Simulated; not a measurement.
# Al8Ni8Os4B8, r2SCAN: a self-consistent calculation at fixed positions

Program: an electronic-structure code (development build), plane waves with its own PAW datasets. The cell is a stack of two films. It was generated, and needn't be a real material.

## Input

Lengths are in Å, energies in eV and positions fractional. Keys for the starting density, mixing and convergence are left out.

```yaml
crystal:
  lattice:
    - [3.423818, 0.070047, 0.052544]
    - [-0.057758, -2.869822, -0.0076]
    - [0.456577, 0.080092, 31.480716]
  atoms:
    - { symbol: Al, position: [0.634308, 0.89644, 0.059325] }
    - { symbol: Al, position: [0.605825, 0.888902, 0.143558] }
    - { symbol: Al, position: [0.679787, 0.813495, 0.220914] }
    - { symbol: Al, position: [0.640729, 0.868761, 0.28977] }
    - { symbol: Al, position: [0.680894, 0.832749, 0.370861] }
    - { symbol: Al, position: [0.649049, 0.820204, 0.450722] }
    - { symbol: Al, position: [0.722124, 0.901966, 0.526262] }
    - { symbol: Al, position: [0.662517, 0.858225, 0.614553] }
    - { symbol: Ni, position: [0.131772, 0.373074, 0.021373] }
    - { symbol: Ni, position: [0.247948, 0.361599, 0.093783] }
    - { symbol: Ni, position: [0.175684, 0.416773, 0.174247] }
    - { symbol: Ni, position: [0.219933, 0.34917, 0.261545] }
    - { symbol: Ni, position: [0.218456, 0.420494, 0.328645] }
    - { symbol: Ni, position: [0.162106, 0.410811, 0.413607] }
    - { symbol: Ni, position: [0.150092, 0.38753, 0.4921] }
    - { symbol: Ni, position: [0.195562, 0.349191, 0.575179] }
    - { symbol: Os, position: [0.589672, 0.933778, 0.771527] }
    - { symbol: Os, position: [0.613105, 0.818804, 0.9456] }
    - { symbol: Os, position: [0.325861, 0.387495, 0.679207] }
    - { symbol: Os, position: [0.310183, 0.413333, 0.855335] }
    - { symbol: B, position: [0.170263, 0.903892, 0.736678] }
    - { symbol: B, position: [0.051992, 0.841592, 0.917215] }
    - { symbol: B, position: [0.070757, 0.888024, 0.799186] }
    - { symbol: B, position: [0.108663, 0.865076, 0.977061] }
    - { symbol: B, position: [0.841964, 0.444587, 0.647834] }
    - { symbol: B, position: [0.770663, 0.38454, 0.824517] }
    - { symbol: B, position: [0.827907, 0.373645, 0.704321] }
    - { symbol: B, position: [0.859452, 0.389185, 0.896106] }
kpoints:
  mp_grid: { grid: [5, 6, 1], shift: [0.5, 0.5, 0.0] }
magnetization:
  spin_polarized: false
scf:
  occupations: { method: methfessel_paxton, width: 0.0128 }
  lower_state_search: "off"
hamiltonian:
  pseudopotentials: { kind: paw }
  xc: r2scan
basis:
  ecutwfc: 500
```

## Result

- Free energy: -97917.0393 eV per cell, -3497.0371 eV per atom (its zero depends on the PAW datasets)
- Energy extrapolated to zero smearing: -97917.0391 eV per cell
- Valence electrons: 256
- k-points at the start of the run: 15
- Spin: not polarised

Electrons near each atom are the smooth valence density's integral over a sphere (radii in Å: Al 1.40, Ni 1.38, Os 1.40, B 1.15). The spheres may overlap, only waves up to 11 Å⁻¹ are summed, and the values aren't ionic charges.

| Atom | Electrons |
|---|---|
| Al 1 | 2.61 |
| Al 2 | 2.66 |
| Al 3 | 2.60 |
| Al 4 | 3.02 |
| Al 5 | 2.43 |
| Al 6 | 2.59 |
| Al 7 | 2.49 |
| Al 8 | 3.05 |
| Ni 9 | 18.05 |
| Ni 10 | 18.06 |
| Ni 11 | 17.98 |
| Ni 12 | 18.31 |
| Ni 13 | 18.13 |
| Ni 14 | 17.94 |
| Ni 15 | 18.02 |
| Ni 16 | 17.70 |
| Os 17 | 15.89 |
| Os 18 | 15.89 |
| Os 19 | 15.99 |
| Os 20 | 15.58 |
| B 21 | 3.42 |
| B 22 | 4.20 |
| B 23 | 3.65 |
| B 24 | 3.45 |
| B 25 | 3.78 |
| B 26 | 3.70 |
| B 27 | 3.67 |
| B 28 | 3.59 |

Long-wave Fourier components of the smooth valence density, as its integral over the cell times exp(-iG·r), in electrons:

| h k l | d, Å | Re | Im |
|---|---|---|---|
| 0 0 1 | 31.470 | 3.58 | -8.38 |
| 0 0 2 | 15.735 | 2.35 | 3.66 |
| 0 0 3 | 10.490 | 1.06 | -2.90 |
| 0 0 4 | 7.867 | 7.18 | -6.95 |
| 0 0 5 | 6.294 | -5.26 | -1.58 |
| 0 0 6 | 5.245 | 2.12 | 4.79 |
| 0 0 7 | 4.496 | 10.3 | 0.37 |
| 0 0 8 | 3.934 | -16.1 | -6.28 |
| 0 0 9 | 3.497 | -1.67 | -2.58 |
| 1 0 0 | 3.421 | 22.4 | -103 |
| 1 0 1 | 3.412 | -53.9 | -9.62 |
| 1 0 -1 | 3.390 | 27.1 | 41.6 |
| 1 0 2 | 3.363 | 7.71 | -10.6 |
| 1 0 -2 | 3.322 | 35.7 | 0.89 |

This state isn't known to be the ground state.
